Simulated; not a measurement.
# SnCoCl4Cu2, PBE: a self-consistent calculation at fixed positions

Program: an electronic-structure code (development build), plane waves with its own PAW datasets. The cell is a known structure type with other elements put in, then strained and with its atoms displaced. It was generated, and needn't be a real material.

## Input

Lengths are in Å, energies in eV and positions fractional. Keys for the starting density, mixing and convergence are left out.

```yaml
crystal:
  lattice:
    - [-0.046688, 5.79262, -0.048154]
    - [5.901656, -0.046688, 0.001202]
    - [2.926281, 2.92111, -5.676981]
  atoms:
    - { symbol: Sn, position: [0.483335, 0.512598, 0.997545] }
    - { symbol: Co, position: [0.003843, 0.983096, 0.995304] }
    - { symbol: Cl, position: [0.360495, 0.370402, 0.745445] }
    - { symbol: Cl, position: [0.641931, 0.117822, 0.250582] }
    - { symbol: Cl, position: [0.894344, 0.887445, 0.734457] }
    - { symbol: Cl, position: [0.111453, 0.63632, 0.246485] }
    - { symbol: Cu, position: [0.743332, 0.247931, 0.498217] }
    - { symbol: Cu, position: [0.2315, 0.737313, 0.492888] }
kpoints:
  mp_grid: { grid: [4, 4, 3], shift: [0.0, 0.0, 0.5] }
magnetization:
  spin_polarized: false
scf:
  occupations: { method: fermi_dirac }
  lower_state_search: "off"
hamiltonian:
  pseudopotentials: { kind: paw }
  xc: pbe
basis:
  ecutwfc: 420
```

## Result

- Free energy: -28718.0047 eV per cell, -3589.7506 eV per atom (its zero depends on the PAW datasets)
- Energy extrapolated to zero smearing: -28717.8583 eV per cell
- Valence electrons: 97
- k-points at the start of the run: 26
- Spin: not polarised

Electrons near each atom are the smooth valence density's integral over a sphere (radii in Å: Sn 1.40, Co 1.39, Cl 1.28, Cu 1.40). The spheres may overlap, only waves up to 11 Å⁻¹ are summed, and the values aren't ionic charges.

| Atom | Electrons |
|---|---|
| Sn 1 | 12.13 |
| Co 2 | 16.26 |
| Cl 3 | 6.25 |
| Cl 4 | 6.22 |
| Cl 5 | 6.26 |
| Cl 6 | 6.31 |
| Cu 7 | 18.18 |
| Cu 8 | 18.19 |

Long-wave Fourier components of the smooth valence density, as its integral over the cell times exp(-iG·r), in electrons:

| h k l | d, Å | Re | Im |
|---|---|---|---|
| 0 0 1 | 5.653 | -8.43 | -0.38 |
| 0 1 0 | 5.232 | 3.73 | 2.45 |
| 0 1 1 | 5.231 | 6.07 | 2.69 |
| 1 0 1 | 5.190 | 3.70 | -1.70 |
| 1 0 0 | 5.120 | 6.88 | -1.51 |
| 1 -1 0 | 4.167 | -8.29 | -1.04 |
| 1 1 1 | 4.101 | -7.65 | -3.32 |
| 1 -1 1 | 3.374 | 51.8 | 18.2 |
| 1 1 2 | 3.338 | 52.4 | -8.00 |
| 1 -1 -1 | 3.335 | 51.7 | -16.3 |
| 1 1 0 | 3.301 | 52.4 | 20.7 |
| 1 0 2 | 3.183 | 5.86 | -0.88 |
| 0 1 -1 | 3.176 | 4.17 | 1.77 |
| 0 1 2 | 3.176 | 2.27 | 2.11 |

This state isn't known to be the ground state.
